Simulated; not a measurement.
# CeZnP, a composed functional: a self-consistent calculation at fixed positions

Program: an electronic-structure code (development build), plane waves with its own PAW datasets. The cell is a known structure type with other elements put in, then strained and with its atoms displaced. It was generated, and needn't be a real material.

## Input

Lengths are in Å, energies in eV and positions fractional. Keys for the starting density, mixing and convergence are left out.

```yaml
crystal:
  lattice:
    - [-0.003382, 3.362444, 3.324945]
    - [3.327996, 0.038351, 3.283211]
    - [3.420237, 3.41295, -0.053889]
  atoms:
    - { symbol: Ce, position: [0.740346, 0.760494, 0.755852], spin: 1.0 }
    - { symbol: Zn, position: [0.245378, 0.257919, 0.23496] }
    - { symbol: P, position: [0.978863, 0.990184, 0.003798] }
kpoints:
  mp_grid: { grid: [3, 3, 3], shift: [0, 0, 0] }
magnetization:
  spin_polarized: true
scf:
  occupations: { method: fermi_dirac, width: 0.075 }
hamiltonian:
  pseudopotentials: { kind: paw }
  xc:
    exchange: pbe
    correlation: pbe
    exx: { coeff: 0.242, omega: 0.322 }
basis:
  ecutwfc: 420
```

## Result

The hybrid ran on the mesh above. Its free energy and density were then corrected to a 5×5×5 mesh, by adding the change that a PBE run showed between the two meshes.

- Free energy: -10655.5837 eV per cell, -3551.8612 eV per atom (its zero depends on the PAW datasets)
- Valence electrons: 29
- k-points at the start of the run: 14
- Spin: collinear
- Total spin moment of the cell: about 1.0 μB

Electrons near each atom are the smooth valence density's integral over a sphere (radii in Å: Ce 1.40, Zn 1.40, P 1.39). The spheres may overlap, only waves up to 11 Å⁻¹ are summed, and the values aren't ionic charges. The spin moments are the program's own, from other spheres that don't overlap.

| Atom | Electrons | Spin moment, μB |
|---|---|---|
| Ce 1 | 9.30 | 0.96 |
| Zn 2 | 11.03 | 0.00 |
| P 3 | 4.48 | -0.02 |

Long-wave Fourier components of the smooth valence density, as its integral over the cell times exp(-iG·r), in electrons:

| h k l | d, Å | Re | Im |
|---|---|---|---|
| 0 0 1 | 3.953 | 3.97 | -2.99 |
| 1 0 0 | 3.876 | 2.62 | -2.68 |
| 1 1 1 | 3.869 | 1.74 | 3.52 |
| 0 1 0 | 3.812 | 2.65 | -2.93 |
| 0 1 1 | 3.374 | -12.0 | 0.24 |
| 1 0 1 | 3.368 | -12.0 | -0.97 |
| 1 1 0 | 3.330 | -12.0 | 0.64 |
| 1 1 2 | 2.415 | 11.1 | 1.16 |
| 1 0 -1 | 2.405 | 11.1 | -0.06 |
| 0 1 -1 | 2.372 | 10.9 | -1.06 |
| 2 1 1 | 2.364 | 10.8 | 1.06 |
| 1 -1 0 | 2.353 | 10.8 | 0.98 |
| 1 2 1 | 2.337 | 10.6 | 0.07 |
| 0 1 2 | 2.063 | -0.85 | 4.81 |

This state isn't known to be the ground state. An open f shell has many self-consistent states, and a run often ends in a higher one.
